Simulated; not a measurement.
# Sc4Y2, r2SCAN: a self-consistent calculation at fixed positions

Program: an electronic-structure code (development build), plane waves with its own PAW datasets. The cell is a known structure type with other elements put in, at an estimated volume. It was generated, and needn't be a real material.

## Input

Lengths are in Å, energies in eV and positions fractional. Keys for the starting density, mixing and convergence are left out.

```yaml
crystal:
  lattice:
    - [4.150275, 0.0, 0.0]
    - [0.0, 4.150275, 0.0]
    - [0.0, 0.0, 7.701317]
  atoms:
    - { symbol: Sc, position: [0.75, 0.25, 0.0] }
    - { symbol: Sc, position: [0.25, 0.75, 0.0] }
    - { symbol: Sc, position: [0.25, 0.25, 0.3452] }
    - { symbol: Sc, position: [0.75, 0.75, 0.6548] }
    - { symbol: "Y", position: [0.25, 0.25, 0.71946] }
    - { symbol: "Y", position: [0.75, 0.75, 0.28054] }
kpoints:
  mp_grid: { grid: [4, 4, 3], shift: [0.0, 0.0, 0.0] }
magnetization:
  spin_polarized: false
scf:
  occupations: { method: cold, width: 0.0285 }
  lower_state_search: "off"
hamiltonian:
  pseudopotentials: { kind: paw }
  xc: r2scan
basis:
  ecutwfc: 500
```

## Result

- Free energy: -16278.2984 eV per cell, -2713.0497 eV per atom (its zero depends on the PAW datasets)
- Energy extrapolated to zero smearing: -16278.2968 eV per cell
- Valence electrons: 66
- k-points at the start of the run: 12
- Spin: not polarised

Electrons near each atom are the smooth valence density's integral over a sphere (radii in Å: Sc 1.40, Y 1.40). The spheres may overlap, only waves up to 11 Å⁻¹ are summed, and the values aren't ionic charges.

| Atom | Electrons |
|---|---|
| Sc 1 | 9.76 |
| Sc 2 | 9.76 |
| Sc 3 | 9.60 |
| Sc 4 | 9.60 |
| Y 5 | 9.23 |
| Y 6 | 9.23 |

Long-wave Fourier components of the smooth valence density, as its integral over the cell times exp(-iG·r), in electrons:

| h k l | d, Å | Re | Im |
|---|---|---|---|
| 0 0 1 | 7.701 | 5.09 | 0.00 |
| 0 0 2 | 3.851 | -2.93 | 0.00 |
| 0 1 1 | 3.654 | 0.54 | 0.00 |
| 0 1 -1 | 3.654 | -0.54 | 0.00 |
| 1 0 1 | 3.654 | 0.54 | 0.00 |
| 1 0 -1 | 3.654 | -0.54 | 0.00 |
| 1 1 0 | 2.935 | -10.1 | 0.00 |
| 1 -1 0 | 2.935 | 10.1 | 0.00 |
| 0 1 2 | 2.823 | 7.39 | 0.00 |
| 0 1 -2 | 2.823 | -7.39 | 0.00 |
| 1 0 2 | 2.823 | 7.39 | 0.00 |
| 1 0 -2 | 2.823 | -7.39 | 0.00 |
| 1 1 1 | 2.742 | 19.7 | 0.00 |
| 1 1 -1 | 2.742 | 19.7 | 0.00 |

This state isn't known to be the ground state.
